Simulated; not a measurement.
# Ba2S6Ta, r2SCAN: a self-consistent calculation at fixed positions

Program: an electronic-structure code (development build), plane waves with its own PAW datasets. The cell is a crystal's, with a point defect. It was generated, and needn't be a real material.

## Input

Lengths are in Å, energies in eV and positions fractional. Keys for the starting density, mixing and convergence are left out.

```yaml
crystal:
  lattice:
    - [6.967123, 0.19301, 0.067112]
    - [-3.31641, 5.938403, -0.068227]
    - [0.056309, -0.03359, 5.544961]
  atoms:
    - { symbol: Ba, position: [0.356728, 0.691647, 0.725998] }
    - { symbol: Ba, position: [0.633904, 0.300131, 0.258072] }
    - { symbol: S, position: [0.168713, 0.356597, 0.241617] }
    - { symbol: S, position: [0.8262, 0.137937, 0.771392] }
    - { symbol: S, position: [0.665211, 0.833817, 0.234609] }
    - { symbol: S, position: [0.817789, 0.637135, 0.753037] }
    - { symbol: S, position: [0.1606, 0.828866, 0.247667] }
    - { symbol: S, position: [0.357795, 0.14435, 0.772904] }
    - { symbol: Ta, position: [0.00091, 0.970798, 0.988468] }
kpoints:
  mp_grid: { grid: [3, 3, 3], shift: [0.0, 0.0, 0.5] }
magnetization:
  spin_polarized: false
scf:
  occupations: { method: fermi_dirac, width: 0.02 }
  lower_state_search: "off"
hamiltonian:
  pseudopotentials: { kind: paw }
  xc: r2scan
basis:
  ecutwfc: 500
```

## Result

- Free energy: -27319.1273 eV per cell, -3035.4586 eV per atom (its zero depends on the PAW datasets)
- Energy extrapolated to zero smearing: -27319.1174 eV per cell
- Valence electrons: 69
- k-points at the start of the run: 14
- Spin: not polarised

Electrons near each atom are the smooth valence density's integral over a sphere (radii in Å: Ba 1.40, S 1.32, Ta 1.40). The spheres may overlap, only waves up to 11 Å⁻¹ are summed, and the values aren't ionic charges.

| Atom | Electrons |
|---|---|
| Ba 1 | 7.31 |
| Ba 2 | 7.30 |
| S 3 | 5.12 |
| S 4 | 5.25 |
| S 5 | 5.24 |
| S 6 | 5.26 |
| S 7 | 5.31 |
| S 8 | 5.30 |
| Ta 9 | 11.19 |

Long-wave Fourier components of the smooth valence density, as its integral over the cell times exp(-iG·r), in electrons:

| h k l | d, Å | Re | Im |
|---|---|---|---|
| 1 0 0 | 6.177 | 5.03 | 0.42 |
| 0 1 0 | 6.028 | 10.4 | 2.63 |
| 1 -1 0 | 5.886 | 6.32 | -2.16 |
| 0 0 1 | 5.544 | 11.0 | 0.62 |
| 1 0 1 | 4.150 | 9.85 | 0.42 |
| 0 1 -1 | 4.106 | 12.7 | -0.84 |
| 1 0 -1 | 4.102 | 8.31 | 0.75 |
| 1 -1 1 | 4.084 | 7.52 | -1.56 |
| 0 1 1 | 4.055 | 6.22 | 1.87 |
| 1 -1 -1 | 3.990 | 10.4 | -1.92 |
| 1 1 0 | 3.567 | 9.14 | 2.45 |
| 2 -1 0 | 3.479 | 9.54 | 0.75 |
| 1 -2 0 | 3.399 | 8.74 | -3.17 |
| 2 0 0 | 3.088 | -2.51 | -0.29 |

This state isn't known to be the ground state.
